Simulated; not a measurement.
# Cu2CoC6N5, r2SCAN: a self-consistent calculation at fixed positions

Program: an electronic-structure code (development build), plane waves with its own PAW datasets. The cell is a crystal's, with a point defect. It was generated, and needn't be a real material.

## Input

Lengths are in Å, energies in eV and positions fractional. Keys for the starting density, mixing and convergence are left out.

```yaml
crystal:
  lattice:
    - [0.009836, 5.11339, 5.09005]
    - [5.091494, 0.027649, 5.072237]
    - [5.11663, 5.120713, 0.002513]
  atoms:
    - { symbol: Cu, position: [0.494084, 0.51382, 0.49332] }
    - { symbol: Cu, position: [0.244082, 0.247361, 0.27083] }
    - { symbol: Co, position: [0.961379, 0.004, 0.016142] }
    - { symbol: C, position: [0.824222, 0.224206, 0.166982] }
    - { symbol: C, position: [0.806516, 0.1794, 0.810312] }
    - { symbol: C, position: [0.200868, 0.810792, 0.828924] }
    - { symbol: C, position: [0.19572, 0.809211, 0.175929] }
    - { symbol: C, position: [0.82559, 0.821211, 0.190924] }
    - { symbol: C, position: [0.21679, 0.195313, 0.789281] }
    - { symbol: "N", position: [0.677189, 0.293011, 0.338034] }
    - { symbol: "N", position: [0.693679, 0.321679, 0.688749] }
    - { symbol: "N", position: [0.294293, 0.665916, 0.331828] }
    - { symbol: "N", position: [0.717902, 0.670449, 0.302429] }
    - { symbol: "N", position: [0.331871, 0.299476, 0.674302] }
kpoints:
  mp_grid: { grid: [3, 3, 3], shift: [0.0, 0.0, 0.0] }
magnetization:
  spin_polarized: false
scf:
  occupations: { method: fermi_dirac }
  lower_state_search: "off"
hamiltonian:
  pseudopotentials: { kind: paw }
  xc: r2scan
basis:
  ecutwfc: 500
```

## Result

- Free energy: -21808.1673 eV per cell, -1557.7262 eV per atom (its zero depends on the PAW datasets)
- Energy extrapolated to zero smearing: -21808.0580 eV per cell
- Valence electrons: 104
- k-points at the start of the run: 14
- Spin: not polarised

Electrons near each atom are the smooth valence density's integral over a sphere (radii in Å: Cu 1.40, Co 1.39, C 1.06, N 1.02). The spheres may overlap, only waves up to 11 Å⁻¹ are summed, and the values aren't ionic charges.

| Atom | Electrons |
|---|---|
| Cu 1 | 19.44 |
| Cu 2 | 17.69 |
| Co 3 | 18.22 |
| C 4 | 4.13 |
| C 5 | 4.47 |
| C 6 | 3.04 |
| C 7 | 3.97 |
| C 8 | 4.36 |
| C 9 | 4.69 |
| N 10 | 5.07 |
| N 11 | 5.22 |
| N 12 | 5.03 |
| N 13 | 5.00 |
| N 14 | 5.49 |

Long-wave Fourier components of the smooth valence density, as its integral over the cell times exp(-iG·r), in electrons:

| h k l | d, Å | Re | Im |
|---|---|---|---|
| 1 1 1 | 5.897 | -0.24 | 14.2 |
| 0 0 1 | 5.894 | -6.02 | -23.1 |
| 1 0 0 | 5.882 | -2.58 | -10.0 |
| 0 1 0 | 5.855 | -3.55 | -21.4 |
| 1 0 1 | 5.103 | 29.9 | 3.02 |
| 0 1 1 | 5.099 | 37.8 | 4.64 |
| 1 1 0 | 5.080 | 29.2 | 3.18 |
| 1 1 2 | 3.619 | 42.3 | 1.25 |
| 2 1 1 | 3.607 | 33.1 | 4.84 |
| 1 0 -1 | 3.604 | 41.6 | 6.94 |
| 1 -1 0 | 3.595 | 40.7 | 1.21 |
| 1 2 1 | 3.593 | 41.0 | 3.10 |
| 0 1 -1 | 3.593 | 35.7 | 1.64 |
| 2 1 2 | 3.084 | -2.43 | -16.8 |

This state isn't known to be the ground state.
